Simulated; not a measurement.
# N4Be4Zr2, a composed functional: a self-consistent calculation at fixed positions

Program: an electronic-structure code (development build), plane waves with its own PAW datasets. The cell is a known structure type with other elements put in, then strained and with its atoms displaced. It was generated, and needn't be a real material.

## Input

Lengths are in Å, energies in eV and positions fractional. Keys for the starting density, mixing and convergence are left out.

```yaml
crystal:
  lattice:
    - [-2.595537, 2.622317, 3.165791]
    - [2.594909, -2.601342, 3.148327]
    - [2.503254, 2.509059, -3.148835]
  atoms:
    - { symbol: "N", position: [0.303086, 0.790853, 0.136119] }
    - { symbol: "N", position: [0.828228, 0.70364, 0.474765] }
    - { symbol: "N", position: [0.68851, 0.165001, 0.844452] }
    - { symbol: "N", position: [0.166103, 0.334822, 0.509649] }
    - { symbol: Be, position: [0.889198, 0.370298, 0.244413] }
    - { symbol: Be, position: [0.409277, 0.152052, 0.538144] }
    - { symbol: Be, position: [0.119485, 0.622473, 0.741462] }
    - { symbol: Be, position: [0.634595, 0.9108, 0.533919] }
    - { symbol: Zr, position: [0.247217, 0.222942, 0.992812] }
    - { symbol: Zr, position: [0.780558, 0.765129, 0.990296] }
kpoints:
  mp_grid: { grid: [5, 5, 5], shift: [0.0, 0.0, 0.5] }
magnetization:
  spin_polarized: false
scf:
  occupations: { method: fermi_dirac, width: 0.0372 }
  lower_state_search: "off"
hamiltonian:
  pseudopotentials: { kind: paw }
  xc: { exchange: rpw86, correlation: pbe }
basis:
  ecutwfc: 420
```

## Result

- Free energy: -10382.4436 eV per cell, -1038.2444 eV per atom (its zero depends on the PAW datasets)
- Energy extrapolated to zero smearing: -10382.4388 eV per cell
- Valence electrons: 52
- k-points at the start of the run: 63
- Spin: not polarised

Electrons near each atom are the smooth valence density's integral over a sphere (radii in Å: N 1.02, Be 1.31, Zr 1.40). The spheres may overlap, only waves up to 11 Å⁻¹ are summed, and the values aren't ionic charges.

| Atom | Electrons |
|---|---|
| N 1 | 5.28 |
| N 2 | 5.26 |
| N 3 | 5.58 |
| N 4 | 5.35 |
| Be 5 | 5.42 |
| Be 6 | 4.91 |
| Be 7 | 5.54 |
| Be 8 | 5.98 |
| Zr 9 | 10.36 |
| Zr 10 | 10.41 |

Long-wave Fourier components of the smooth valence density, as its integral over the cell times exp(-iG·r), in electrons:

| h k l | d, Å | Re | Im |
|---|---|---|---|
| 1 0 0 | 3.994 | 2.77 | 0.04 |
| 0 1 -1 | 3.968 | 0.56 | -0.84 |
| 1 0 -1 | 3.965 | 1.57 | -0.03 |
| 0 1 0 | 3.965 | 2.01 | 0.59 |
| 1 -1 0 | 3.682 | 9.31 | -0.18 |
| 0 0 1 | 3.551 | 9.42 | 1.10 |
| 1 1 -1 | 3.157 | 4.99 | 0.70 |
| 1 -1 1 | 2.564 | 1.88 | -1.36 |
| 1 -1 -1 | 2.548 | 3.00 | -1.32 |
| 2 0 -1 | 2.402 | -12.4 | 2.15 |
| 0 2 -1 | 2.391 | -10.6 | -2.70 |
| 1 1 0 | 2.365 | -10.4 | 1.98 |
| 1 1 -2 | 2.354 | -11.3 | 2.27 |
| 2 -1 0 | 2.186 | 6.44 | 0.54 |

This state isn't known to be the ground state.
